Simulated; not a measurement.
# SbMo4Na3, a composed functional: a self-consistent calculation at fixed positions

Program: an electronic-structure code (development build), plane waves with its own PAW datasets. The cell is a known structure type with other elements put in, at an estimated volume. It was generated, and needn't be a real material.

## Input

Lengths are in Å, energies in eV and positions fractional. Keys for the starting density, mixing and convergence are left out.

```yaml
crystal:
  lattice:
    - [-3.440935, 3.440935, 3.440935]
    - [3.440935, -3.440935, 3.440935]
    - [3.440935, 3.440935, -3.440935]
  atoms:
    - { symbol: Sb, position: [0.0, 0.0, 0.0] }
    - { symbol: Mo, position: [0.3804, 0.3804, 0.3804] }
    - { symbol: Mo, position: [0.6196, 0.0, 0.0] }
    - { symbol: Mo, position: [0.0, 0.0, 0.6196] }
    - { symbol: Mo, position: [0.0, 0.6196, 0.0] }
    - { symbol: Na, position: [0.0, 0.5, 0.5] }
    - { symbol: Na, position: [0.5, 0.0, 0.5] }
    - { symbol: Na, position: [0.5, 0.5, 0.0] }
kpoints:
  mp_grid: { grid: [2, 2, 2], shift: [0, 0, 0] }
magnetization:
  spin_polarized: false
scf:
  occupations: { method: cold, width: 0.0105 }
hamiltonian:
  pseudopotentials: { kind: paw }
  xc:
    exchange: pbe
    correlation: pbe
    exx: { coeff: 0.173, omega: 0.12 }
basis:
  ecutwfc: 420
```

## Result

The hybrid ran on the mesh above. Its free energy and density were then corrected to a 4×4×4 mesh, by adding the change that a PBE run showed between the two meshes.

- Free energy: -30756.3991 eV per cell, -3844.5499 eV per atom (its zero depends on the PAW datasets)
- Valence electrons: 98
- k-points at the start of the run: 3
- Spin: not polarised

Electrons near each atom are the smooth valence density's integral over a sphere (radii in Å: Sb 1.40, Mo 1.40, Na 1.40). The spheres may overlap, only waves up to 11 Å⁻¹ are summed, and the values aren't ionic charges.

| Atom | Electrons |
|---|---|
| Sb 1 | 14.46 |
| Mo 2 | 12.55 |
| Mo 3 | 12.55 |
| Mo 4 | 12.55 |
| Mo 5 | 12.55 |
| Na 6 | 8.61 |
| Na 7 | 8.61 |
| Na 8 | 8.61 |

Long-wave Fourier components of the smooth valence density, as its integral over the cell times exp(-iG·r), in electrons:

| h k l | d, Å | Re | Im |
|---|---|---|---|
| 0 0 1 | 4.866 | 10.1 | 0.00 |
| 0 1 0 | 4.866 | 10.1 | 0.00 |
| 0 1 -1 | 4.866 | 10.1 | 0.00 |
| 1 0 0 | 4.866 | 10.1 | 0.00 |
| 1 0 -1 | 4.866 | 10.1 | 0.00 |
| 1 -1 0 | 4.866 | 10.1 | 0.00 |
| 1 1 -1 | 3.441 | 5.62 | 0.00 |
| 1 -1 1 | 3.441 | 5.62 | 0.00 |
| 1 -1 -1 | 3.441 | 5.62 | 0.00 |
| 0 1 1 | 2.809 | -0.92 | 16.8 |
| 0 1 -2 | 2.809 | -0.92 | 16.8 |
| 0 2 -1 | 2.809 | -0.92 | -16.8 |
| 1 0 1 | 2.809 | -0.92 | 16.8 |
| 1 0 -2 | 2.809 | -0.92 | 16.8 |

This state isn't known to be the ground state.
